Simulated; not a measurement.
# Rh5Sr, PBEsol: a self-consistent calculation at fixed positions

Program: an electronic-structure code (development build), plane waves with its own PAW datasets. The cell is a known structure type with other elements put in, then strained and with its atoms displaced. It was generated, and needn't be a real material.

## Input

Lengths are in Å, energies in eV and positions fractional. Keys for the starting density, mixing and convergence are left out.

```yaml
crystal:
  lattice:
    - [5.209333, -0.019371, 0.01234]
    - [-2.621442, 4.526817, -0.003608]
    - [0.009978, 0.002392, 4.233872]
  atoms:
    - { symbol: Rh, position: [0.548894, 0.020422, 0.517089] }
    - { symbol: Rh, position: [0.477426, 0.50643, 0.499255] }
    - { symbol: Rh, position: [0.987701, 0.489285, 0.490032] }
    - { symbol: Rh, position: [0.338722, 0.65158, 0.998458] }
    - { symbol: Rh, position: [0.656283, 0.312971, 0.01866] }
    - { symbol: Sr, position: [0.999468, 0.974464, 0.990138] }
kpoints:
  mp_grid: { grid: [4, 4, 4], shift: [0.0, 0.0, 0.0] }
magnetization:
  spin_polarized: false
scf:
  occupations: { method: fermi_dirac, width: 0.0248 }
  lower_state_search: "off"
hamiltonian:
  pseudopotentials: { kind: paw }
  xc: pbesol
basis:
  ecutwfc: 420
```

## Result

- Free energy: -35185.3599 eV per cell, -5864.2267 eV per atom (its zero depends on the PAW datasets)
- Energy extrapolated to zero smearing: -35185.3533 eV per cell
- Valence electrons: 95
- k-points at the start of the run: 36
- Spin: not polarised

Electrons near each atom are the smooth valence density's integral over a sphere (radii in Å: Rh 1.40, Sr 1.40). The spheres may overlap, only waves up to 11 Å⁻¹ are summed, and the values aren't ionic charges.

| Atom | Electrons |
|---|---|
| Rh 1 | 16.56 |
| Rh 2 | 16.53 |
| Rh 3 | 16.54 |
| Rh 4 | 16.46 |
| Rh 5 | 16.47 |
| Sr 6 | 8.22 |

Long-wave Fourier components of the smooth valence density, as its integral over the cell times exp(-iG·r), in electrons:

| h k l | d, Å | Re | Im |
|---|---|---|---|
| 1 -1 0 | 4.527 | -19.8 | 4.94 |
| 0 1 0 | 4.517 | -20.2 | -2.50 |
| 1 0 0 | 4.498 | -20.9 | 3.05 |
| 0 0 1 | 4.234 | -6.71 | -0.50 |
| 1 -1 1 | 3.098 | 4.01 | -3.08 |
| 0 1 1 | 3.091 | 3.98 | 3.97 |
| 1 0 1 | 3.090 | 4.08 | -3.61 |
| 0 1 -1 | 3.087 | 6.39 | -1.28 |
| 1 -1 -1 | 3.087 | 6.65 | -3.97 |
| 1 0 -1 | 3.076 | 2.36 | -2.02 |
| 1 -2 0 | 2.615 | 12.7 | -7.27 |
| 2 -1 0 | 2.605 | 12.3 | -10.2 |
| 1 1 0 | 2.599 | 13.6 | 6.48 |
| 2 -2 0 | 2.264 | 16.9 | 1.05 |

This state isn't known to be the ground state.
